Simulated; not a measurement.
# V4C4, a composed functional: a self-consistent calculation at fixed positions

Program: an electronic-structure code (development build), plane waves with its own PAW datasets. The cell is strained, with displaced atoms. It was generated, and needn't be a real material.

## Input

Lengths are in Å, energies in eV and positions fractional. Keys for the starting density, mixing and convergence are left out.

```yaml
crystal:
  lattice:
    - [-2.140436, 2.101584, 4.209868]
    - [2.042298, -2.045675, 4.132845]
    - [2.057841, 2.040104, -0.010557]
  atoms:
    - { symbol: V, position: [0.01962, 0.991464, 0.99679] }
    - { symbol: V, position: [0.028046, 0.461203, 0.461278] }
    - { symbol: V, position: [0.493491, 0.994957, 0.528533] }
    - { symbol: V, position: [0.474939, 0.521265, 0.955758] }
    - { symbol: C, position: [0.296229, 0.226847, 0.036366] }
    - { symbol: C, position: [0.235378, 0.739638, 0.51884] }
    - { symbol: C, position: [0.75199, 0.304955, 0.617737] }
    - { symbol: C, position: [0.746854, 0.752249, 0.986134] }
kpoints:
  mp_grid: { grid: [4, 4, 6], shift: [0.5, 0.5, 0.0] }
magnetization:
  spin_polarized: false
scf:
  occupations: { method: gaussian, width: 0.0172 }
  lower_state_search: "off"
hamiltonian:
  pseudopotentials: { kind: paw }
  xc:
    exchange: { pbe: { weight: 1.0, kappa: 0.974, mu: 0.2116 } }
    correlation: pbe
basis:
  ecutwfc: 420
```

## Result

- Free energy: -12650.4200 eV per cell, -1581.3025 eV per atom (its zero depends on the PAW datasets)
- Energy extrapolated to zero smearing: -12650.4196 eV per cell
- Valence electrons: 68
- k-points at the start of the run: 48
- Spin: not polarised

Electrons near each atom are the smooth valence density's integral over a sphere (radii in Å: V 1.40, C 1.06). The spheres may overlap, only waves up to 11 Å⁻¹ are summed, and the values aren't ionic charges.

| Atom | Electrons |
|---|---|
| V 1 | 13.07 |
| V 2 | 13.23 |
| V 3 | 13.31 |
| V 4 | 13.65 |
| C 5 | 4.22 |
| C 6 | 4.22 |
| C 7 | 4.08 |
| C 8 | 3.92 |

Long-wave Fourier components of the smooth valence density, as the integral over the cell of the density times exp(-iG·r), in electrons:

| h k l | d, Å | Re | Im |
|---|---|---|---|
| 1 0 0 | 4.871 | -0.78 | -5.21 |
| 0 1 0 | 4.752 | -0.42 | -0.02 |
| 1 1 0 | 4.170 | -0.17 | -2.06 |
| 1 -1 0 | 2.944 | 0.16 | 2.46 |
| 0 0 1 | 2.898 | 0.61 | 3.47 |
| 2 1 0 | 2.540 | 2.08 | -1.35 |
| 1 0 -1 | 2.502 | 1.31 | 4.83 |
| 1 2 0 | 2.489 | -2.02 | 2.60 |
| 1 0 1 | 2.478 | -1.87 | -4.53 |
| 0 1 1 | 2.477 | 0.58 | 2.86 |
| 0 1 -1 | 2.471 | 1.28 | 1.57 |
| 2 0 0 | 2.435 | 20.0 | -0.75 |
| 1 1 -1 | 2.387 | 20.0 | -3.06 |
| 0 2 0 | 2.376 | 19.7 | 3.04 |

This state isn't known to be the ground state.
